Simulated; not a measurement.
# CsZn4P3, a composed functional: a self-consistent calculation at fixed positions

Program: an electronic-structure code (development build), plane waves with its own PAW datasets. The cell is a known structure type with other elements put in, then strained and with its atoms displaced. It was generated, and needn't be a real material.

## Input

Lengths are in Å, energies in eV and positions fractional. Keys for the starting density, mixing and convergence are left out.

```yaml
crystal:
  lattice:
    - [3.957344, 0.022011, 0.141021]
    - [0.022011, 4.023013, -0.079085]
    - [0.356727, -0.200054, 10.570247]
  atoms:
    - { symbol: Cs, position: [0.03127, 0.033258, 0.503106] }
    - { symbol: Zn, position: [0.996741, 0.509222, 0.152524] }
    - { symbol: Zn, position: [0.43369, 0.071085, 0.140225] }
    - { symbol: Zn, position: [0.003735, 0.527302, 0.827903] }
    - { symbol: Zn, position: [0.503127, 0.036953, 0.8454] }
    - { symbol: P, position: [0.498599, 0.483427, 0.294315] }
    - { symbol: P, position: [0.50523, 0.502077, 0.694796] }
    - { symbol: P, position: [0.042939, 0.037367, 0.994888] }
kpoints:
  mp_grid: { grid: [5, 5, 2], shift: [0.5, 0.5, 0.0] }
magnetization:
  spin_polarized: false
scf:
  occupations: { method: fermi_dirac }
  lower_state_search: "off"
hamiltonian:
  pseudopotentials: { kind: paw }
  xc: { exchange: { pbe: 0.66, b88: 0.34 }, correlation: lda }
basis:
  ecutwfc: 420
```

## Result

- Free energy: -21481.4211 eV per cell, -2685.1776 eV per atom (its zero depends on the PAW datasets)
- Energy extrapolated to zero smearing: -21481.4192 eV per cell
- Valence electrons: 72
- k-points at the start of the run: 26
- Spin: not polarised

Electrons near each atom are the smooth valence density's integral over a sphere (radii in Å: Cs 1.40, Zn 1.40, P 1.39). The spheres may overlap, only waves up to 11 Å⁻¹ are summed, and the values aren't ionic charges.

| Atom | Electrons |
|---|---|
| Cs 1 | 6.73 |
| Zn 2 | 11.33 |
| Zn 3 | 11.47 |
| Zn 4 | 11.29 |
| Zn 5 | 11.30 |
| P 6 | 4.53 |
| P 7 | 4.56 |
| P 8 | 4.74 |

Long-wave Fourier components of the smooth valence density, as its integral over the cell times exp(-iG·r), in electrons:

| h k l | d, Å | Re | Im |
|---|---|---|---|
| 0 0 1 | 10.545 | 19.6 | 1.55 |
| 0 0 2 | 5.272 | -11.6 | -2.09 |
| 0 1 0 | 4.021 | 0.45 | -6.11 |
| 1 0 0 | 3.950 | 2.24 | -5.34 |
| 0 1 -1 | 3.807 | 3.45 | -3.15 |
| 1 0 1 | 3.787 | -3.73 | -2.55 |
| 0 1 1 | 3.709 | -1.73 | -1.66 |
| 1 0 -1 | 3.617 | 1.86 | -1.90 |
| 0 0 3 | 3.515 | -32.2 | -4.73 |
| 1 0 2 | 3.272 | 2.81 | -1.70 |
| 0 1 -2 | 3.259 | 14.8 | -2.15 |
| 0 1 2 | 3.138 | 9.18 | 0.94 |
| 1 0 -2 | 3.061 | 8.12 | 0.52 |
| 1 1 0 | 2.836 | -25.2 | 2.43 |

This state isn't known to be the ground state.
